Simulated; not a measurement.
# I5Au2, r2SCAN: a self-consistent calculation at fixed positions

Program: an electronic-structure code (development build), plane waves with its own PAW datasets. The cell is a crystal's, with a point defect. It was generated, and needn't be a real material.

## Input

Lengths are in Å, energies in eV and positions fractional. Keys for the starting density, mixing and convergence are left out.

```yaml
crystal:
  lattice:
    - [6.827115, 0.093603, 0.036445]
    - [0.093603, 6.84997, -0.038399]
    - [0.036445, -0.038399, 7.080641]
  atoms:
    - { symbol: I, position: [0.294347, 0.984567, 0.496135] }
    - { symbol: I, position: [0.48277, 0.776477, 0.021176] }
    - { symbol: I, position: [0.729062, 0.989483, 0.481644] }
    - { symbol: I, position: [0.511838, 0.192037, 0.978886] }
    - { symbol: I, position: [0.971535, 0.476341, 0.746486] }
    - { symbol: Au, position: [0.024489, 0.018651, 0.003781] }
    - { symbol: Au, position: [0.501928, 0.519786, 0.550953] }
kpoints:
  mp_grid: { grid: [3, 3, 3], shift: [0.0, 0.0, 0.5] }
magnetization:
  spin_polarized: false
scf:
  occupations: { method: cold, width: 0.234 }
  lower_state_search: "off"
hamiltonian:
  pseudopotentials: { kind: paw }
  xc: r2scan
basis:
  ecutwfc: 500
```

## Result

- Free energy: -63961.4098 eV per cell, -9137.3443 eV per atom (its zero depends on the PAW datasets)
- Energy extrapolated to zero smearing: -63961.3940 eV per cell
- Valence electrons: 123
- k-points at the start of the run: 14
- Spin: not polarised

Electrons near each atom are the smooth valence density's integral over a sphere (radii in Å: I 1.40, Au 1.40). The spheres may overlap, only waves up to 11 Å⁻¹ are summed, and the values aren't ionic charges.

| Atom | Electrons |
|---|---|
| I 1 | 14.94 |
| I 2 | 14.95 |
| I 3 | 14.95 |
| I 4 | 14.95 |
| I 5 | 14.93 |
| Au 6 | 17.46 |
| Au 7 | 17.46 |

Long-wave Fourier components of the smooth valence density, as its integral over the cell times exp(-iG·r), in electrons:

| h k l | d, Å | Re | Im |
|---|---|---|---|
| 0 0 1 | 7.080 | 0.31 | 18.2 |
| 0 1 0 | 6.848 | 23.0 | 1.12 |
| 1 0 0 | 6.825 | -21.4 | 0.25 |
| 0 1 -1 | 4.950 | 5.59 | 15.2 |
| 1 0 1 | 4.940 | 7.07 | 5.05 |
| 1 1 0 | 4.902 | 7.61 | -11.3 |
| 0 1 1 | 4.895 | 15.5 | -25.4 |
| 1 0 -1 | 4.888 | 10.3 | -11.9 |
| 1 -1 0 | 4.769 | 1.95 | 2.45 |
| 1 1 -1 | 4.031 | -1.42 | 5.36 |
| 1 1 1 | 4.029 | 3.45 | -9.93 |
| 1 -1 1 | 3.984 | 1.91 | -10.3 |
| 1 -1 -1 | 3.928 | -6.06 | 6.09 |
| 0 0 2 | 3.540 | 56.7 | -5.94 |

This state isn't known to be the ground state.
